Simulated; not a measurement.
# La3N4C2, a composed functional: a self-consistent calculation at fixed positions

Program: an electronic-structure code (development build), plane waves with its own PAW datasets. The cell is a known structure type with other elements put in, at an estimated volume. It was generated, and needn't be a real material.

## Input

Lengths are in Å, energies in eV and positions fractional. Keys for the starting density, mixing and convergence are left out.

```yaml
crystal:
  lattice:
    - [0.0, 6.413603, 0.0]
    - [3.620396, 0.0, 0.0]
    - [1.810198, 3.206802, -5.439276]
  atoms:
    - { symbol: La, position: [0.2944, 0.7944, 0.4112] }
    - { symbol: La, position: [0.7056, 0.2056, 0.5888] }
    - { symbol: "N", position: [0.6359, 0.3807, 0.2386] }
    - { symbol: "N", position: [0.1255, 0.3807, 0.2386] }
    - { symbol: "N", position: [0.3641, 0.6193, 0.7614] }
    - { symbol: "N", position: [0.8745, 0.6193, 0.7614] }
    - { symbol: La, position: [0.0, 0.0, 0.0] }
    - { symbol: C, position: [0.6416, 0.5, 0.0] }
    - { symbol: C, position: [0.3584, 0.5, 0.0] }
kpoints:
  mp_grid: { grid: [3, 5, 4], shift: [0.5, 0.5, 0.5] }
magnetization:
  spin_polarized: false
scf:
  occupations: { method: fermi_dirac }
  lower_state_search: "off"
hamiltonian:
  pseudopotentials: { kind: paw }
  xc: { exchange: r2scan, correlation: pbe }
basis:
  ecutwfc: 500
```

## Result

- Free energy: -20843.7959 eV per cell, -2315.9773 eV per atom (its zero depends on the PAW datasets)
- Energy extrapolated to zero smearing: -20843.7603 eV per cell
- Valence electrons: 61
- k-points at the start of the run: 30
- Spin: not polarised

Electrons near each atom are the smooth valence density's integral over a sphere (radii in Å: La 1.40, N 1.02, C 1.06). The spheres may overlap, only waves up to 11 Å⁻¹ are summed, and the values aren't ionic charges.

| Atom | Electrons |
|---|---|
| La 1 | 8.30 |
| La 2 | 8.30 |
| N 3 | 5.07 |
| N 4 | 5.07 |
| N 5 | 5.07 |
| N 6 | 5.07 |
| La 7 | 8.26 |
| C 8 | 4.20 |
| C 9 | 4.20 |

Long-wave Fourier components of the smooth valence density, as its integral over the cell times exp(-iG·r), in electrons:

| h k l | d, Å | Re | Im |
|---|---|---|---|
| 1 0 0 | 5.525 | -0.21 | 0.00 |
| 1 0 1 | 5.525 | -0.21 | 0.00 |
| 0 0 1 | 5.439 | 2.41 | 0.00 |
| 0 1 0 | 3.435 | -8.52 | 0.00 |
| 0 1 1 | 3.435 | -8.52 | 0.00 |
| 2 0 1 | 3.207 | -1.95 | 0.00 |
| 1 0 2 | 3.157 | 7.53 | 0.00 |
| 1 0 -1 | 3.157 | 7.53 | 0.00 |
| 1 1 1 | 3.153 | -2.01 | 0.00 |
| 1 -1 0 | 3.153 | -2.01 | 0.00 |
| 2 0 0 | 2.762 | -3.76 | 0.00 |
| 2 0 2 | 2.762 | -3.76 | 0.00 |
| 1 1 0 | 2.728 | 11.5 | 0.00 |
| 1 1 2 | 2.728 | 11.5 | 0.00 |

This state isn't known to be the ground state.
